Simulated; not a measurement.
# Gd2PtSi4In6, PBE: a self-consistent calculation at fixed positions

Program: an electronic-structure code (development build), plane waves with its own PAW datasets. The cell is a known structure type with other elements put in, then strained and with its atoms displaced. It was generated, and needn't be a real material.

## Input

Lengths are in Å, energies in eV and positions fractional. Keys for the starting density, mixing and convergence are left out.

```yaml
crystal:
  lattice:
    - [4.450923, -0.079467, 0.043456]
    - [-2.294282, 3.93552, -0.025977]
    - [-2.07075, 1.318266, 17.232518]
  atoms:
    - { symbol: Gd, position: [0.332399, 0.514658, 0.302056] }
    - { symbol: Gd, position: [0.548623, 0.451677, 0.696313] }
    - { symbol: Pt, position: [0.977253, 0.043926, 0.008737] }
    - { symbol: Si, position: [0.082396, 0.809683, 0.412975] }
    - { symbol: Si, position: [0.887132, 0.114205, 0.604656] }
    - { symbol: Si, position: [0.787544, 0.267408, 0.199267] }
    - { symbol: Si, position: [0.215959, 0.717222, 0.791309] }
    - { symbol: In, position: [0.820929, 0.205228, 0.431403] }
    - { symbol: In, position: [0.139707, 0.752607, 0.555429] }
    - { symbol: In, position: [0.689399, 0.385768, 0.025182] }
    - { symbol: In, position: [0.428015, 0.683815, 0.96141] }
    - { symbol: In, position: [0.025686, 0.855433, 0.165977] }
    - { symbol: In, position: [0.93374, 0.021969, 0.843548] }
kpoints:
  mp_grid: { grid: [5, 5, 1], shift: [0.5, 0.0, 0.0] }
magnetization:
  spin_polarized: false
scf:
  occupations: { method: fermi_dirac }
  lower_state_search: "off"
hamiltonian:
  pseudopotentials: { kind: paw }
  xc: pbe
basis:
  ecutwfc: 420
```

## Result

- Free energy: -67301.8256 eV per cell, -5177.0635 eV per atom (its zero depends on the PAW datasets)
- Energy extrapolated to zero smearing: -67300.9250 eV per cell
- Valence electrons: 148
- k-points at the start of the run: 13
- Spin: not polarised

Electrons near each atom are the smooth valence density's integral over a sphere (radii in Å: Gd 1.40, Pt 1.40, Si 1.40, In 1.40). The spheres may overlap, only waves up to 11 Å⁻¹ are summed, and the values aren't ionic charges.

| Atom | Electrons |
|---|---|
| Gd 1 | 15.89 |
| Gd 2 | 15.86 |
| Pt 3 | 17.47 |
| Si 4 | 3.50 |
| Si 5 | 3.29 |
| Si 6 | 3.40 |
| Si 7 | 3.23 |
| In 8 | 11.64 |
| In 9 | 11.62 |
| In 10 | 11.91 |
| In 11 | 12.10 |
| In 12 | 11.63 |
| In 13 | 11.51 |

Long-wave Fourier components of the smooth valence density, as its integral over the cell times exp(-iG·r), in electrons:

| h k l | d, Å | Re | Im |
|---|---|---|---|
| 0 0 1 | 17.253 | 16.9 | -0.94 |
| 0 0 2 | 8.627 | 15.8 | 1.12 |
| 0 0 3 | 5.751 | 25.5 | 0.37 |
| 0 0 4 | 4.313 | 20.4 | 1.73 |
| 1 -1 -1 | 3.906 | 15.7 | -4.74 |
| 1 -1 0 | 3.889 | 18.9 | 7.42 |
| 0 1 0 | 3.884 | -3.58 | 2.93 |
| 0 1 1 | 3.850 | 13.9 | 3.15 |
| 1 0 0 | 3.799 | 14.2 | 2.83 |
| 1 0 -1 | 3.756 | 13.2 | 16.9 |
| 1 -1 -2 | 3.735 | 18.5 | 4.15 |
| 0 1 -1 | 3.731 | 13.5 | -0.94 |
| 1 -1 1 | 3.691 | 27.3 | 11.0 |
| 1 0 1 | 3.667 | -2.23 | 0.87 |

This state isn't known to be the ground state.
